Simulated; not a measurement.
# Ba2O6TbSb, PBE: a self-consistent calculation at fixed positions

Program: an electronic-structure code (development build), plane waves with its own PAW datasets. The cell is strained, with displaced atoms. It was generated, and needn't be a real material.

## Input

Lengths are in Å, energies in eV and positions fractional. Keys for the starting density, mixing and convergence are left out.

```yaml
crystal:
  lattice:
    - [0.011502, 4.246312, 4.239898]
    - [4.174467, 0.090515, 4.160885]
    - [4.27552, 4.268351, -0.010538]
  atoms:
    - { symbol: Ba, position: [0.241882, 0.275877, 0.24819] }
    - { symbol: Ba, position: [0.693866, 0.767189, 0.770527] }
    - { symbol: O, position: [0.754102, 0.252428, 0.258205] }
    - { symbol: O, position: [0.220589, 0.780896, 0.268808] }
    - { symbol: O, position: [0.23204, 0.782771, 0.748629] }
    - { symbol: O, position: [0.810908, 0.24901, 0.750229] }
    - { symbol: O, position: [0.227573, 0.243421, 0.800472] }
    - { symbol: O, position: [0.746895, 0.790407, 0.187426] }
    - { symbol: Tb, position: [0.509236, 0.53409, 0.504249] }
    - { symbol: Sb, position: [0.972069, 0.997507, 0.033902] }
kpoints:
  mp_grid: { grid: [4, 4, 4], shift: [0.0, 0.5, 0.5] }
magnetization:
  spin_polarized: false
scf:
  occupations: { method: fermi_dirac }
  lower_state_search: "off"
hamiltonian:
  pseudopotentials: { kind: paw }
  xc: pbe
basis:
  ecutwfc: 420
```

## Result

- Free energy: -31735.7787 eV per cell, -3173.5779 eV per atom (its zero depends on the PAW datasets)
- Energy extrapolated to zero smearing: -31735.3451 eV per cell
- Valence electrons: 90
- k-points at the start of the run: 32
- Spin: not polarised

Electrons near each atom are the smooth valence density's integral over a sphere (radii in Å: Ba 1.40, O 0.95, Tb 1.40, Sb 1.40). The spheres may overlap, only waves up to 11 Å⁻¹ are summed, and the values aren't ionic charges.

| Atom | Electrons |
|---|---|
| Ba 1 | 7.38 |
| Ba 2 | 7.39 |
| O 3 | 5.69 |
| O 4 | 5.68 |
| O 5 | 5.70 |
| O 6 | 5.75 |
| O 7 | 5.63 |
| O 8 | 5.82 |
| Tb 9 | 17.22 |
| Sb 10 | 13.98 |

Long-wave Fourier components of the smooth valence density, as its integral over the cell times exp(-iG·r), in electrons:

| h k l | d, Å | Re | Im |
|---|---|---|---|
| 0 0 1 | 4.915 | -0.09 | -1.78 |
| 1 1 1 | 4.898 | -1.90 | 3.76 |
| 1 0 0 | 4.881 | -1.08 | 2.21 |
| 0 1 0 | 4.760 | 0.16 | 2.93 |
| 0 1 1 | 4.217 | 23.9 | -4.33 |
| 1 0 1 | 4.210 | 24.6 | -0.13 |
| 1 1 0 | 4.205 | 24.0 | -4.98 |
| 1 1 2 | 3.021 | 16.7 | -1.93 |
| 1 0 -1 | 3.010 | 17.4 | 3.40 |
| 2 1 1 | 3.000 | 18.1 | 0.25 |
| 0 1 -1 | 2.951 | 18.4 | -0.03 |
| 1 2 1 | 2.946 | 15.8 | -6.97 |
| 1 -1 0 | 2.940 | 17.7 | 5.66 |
| 0 1 2 | 2.572 | -0.96 | 0.02 |

This state isn't known to be the ground state.
